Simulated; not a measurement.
# Cr2F4, r2SCAN +U: a self-consistent calculation at fixed positions

Program: an electronic-structure code (development build), plane waves with its own PAW datasets. The cell is a known structure type with other elements put in, at an estimated volume. It was generated, and needn't be a real material.

## Input

Lengths are in Å, energies in eV and positions fractional. Keys for the starting density, mixing and convergence are left out.

```yaml
crystal:
  lattice:
    - [5.01344173, 0.0, 0.0]
    - [0.0, 5.01344173, 0.0]
    - [0.0, 0.0, 3.29559433]
  atoms:
    - { symbol: Cr, position: [0.0, 0.0, 0.0], spin: 4.0 }
    - { symbol: Cr, position: [0.5, 0.5, 0.5], spin: 4.0 }
    - { symbol: F, position: [0.304, 0.304, 0.0] }
    - { symbol: F, position: [0.696, 0.696, 0.0] }
    - { symbol: F, position: [0.804, 0.196, 0.5] }
    - { symbol: F, position: [0.196, 0.804, 0.5] }
kpoints:
  mp_grid: { grid: [4, 4, 6], shift: [0.5, 0.5, 0.0] }
magnetization:
  spin_polarized: true
scf:
  occupations: { method: gaussian, width: 0.0132 }
hamiltonian:
  pseudopotentials: { kind: paw }
  xc: r2scan
  hubbard:
    projectors: all-electron-ortho-atomic
    sites: [{ species: Cr, l: d, u_eff: 6.36 }]
basis:
  ecutwfc: 500
```

## Result

- Free energy: -10005.7205 eV per cell, -1667.6201 eV per atom (its zero depends on the PAW datasets)
- Energy extrapolated to zero smearing: -10005.7205 eV per cell
- Valence electrons: 56
- k-points at the start of the run: 12
- Spin: collinear
- Total spin moment of the cell: about 8.0 μB

Electrons near each atom are the smooth valence density's integral over a sphere (radii in Å: Cr 1.40, F 0.96). The spheres may overlap, only waves up to 11 Å⁻¹ are summed, and the values aren't ionic charges. The spin moments are the program's own, from other spheres that don't overlap.

| Atom | Electrons | Spin moment, μB |
|---|---|---|
| Cr 1 | 12.88 | 3.34 |
| Cr 2 | 12.88 | 3.34 |
| F 3 | 6.77 | 0.02 |
| F 4 | 6.77 | 0.02 |
| F 5 | 6.77 | 0.02 |
| F 6 | 6.77 | 0.02 |

Long-wave Fourier components of the smooth valence density, as the integral over the cell of the density times exp(-iG·r), in electrons:

| h k l | d, Å | Re | Im |
|---|---|---|---|
| 1 1 0 | 3.545 | 22.9 | 0.00 |
| 1 -1 0 | 3.545 | 22.9 | 0.00 |
| 0 1 1 | 2.754 | 10.6 | 0.00 |
| 0 1 -1 | 2.754 | 10.6 | 0.00 |
| 1 0 1 | 2.754 | 10.6 | 0.00 |
| 1 0 -1 | 2.754 | 10.6 | 0.00 |
| 0 2 0 | 2.507 | 1.25 | 0.00 |
| 2 0 0 | 2.507 | 1.25 | 0.00 |
| 1 1 1 | 2.414 | -17.0 | 0.00 |
| 1 1 -1 | 2.414 | -17.0 | 0.00 |
| 1 -1 1 | 2.414 | 17.0 | 0.00 |
| 1 -1 -1 | 2.414 | 17.0 | 0.00 |
| 1 2 0 | 2.242 | 10.9 | 0.00 |
| 1 -2 0 | 2.242 | -10.9 | 0.00 |

This state isn't known to be the ground state.
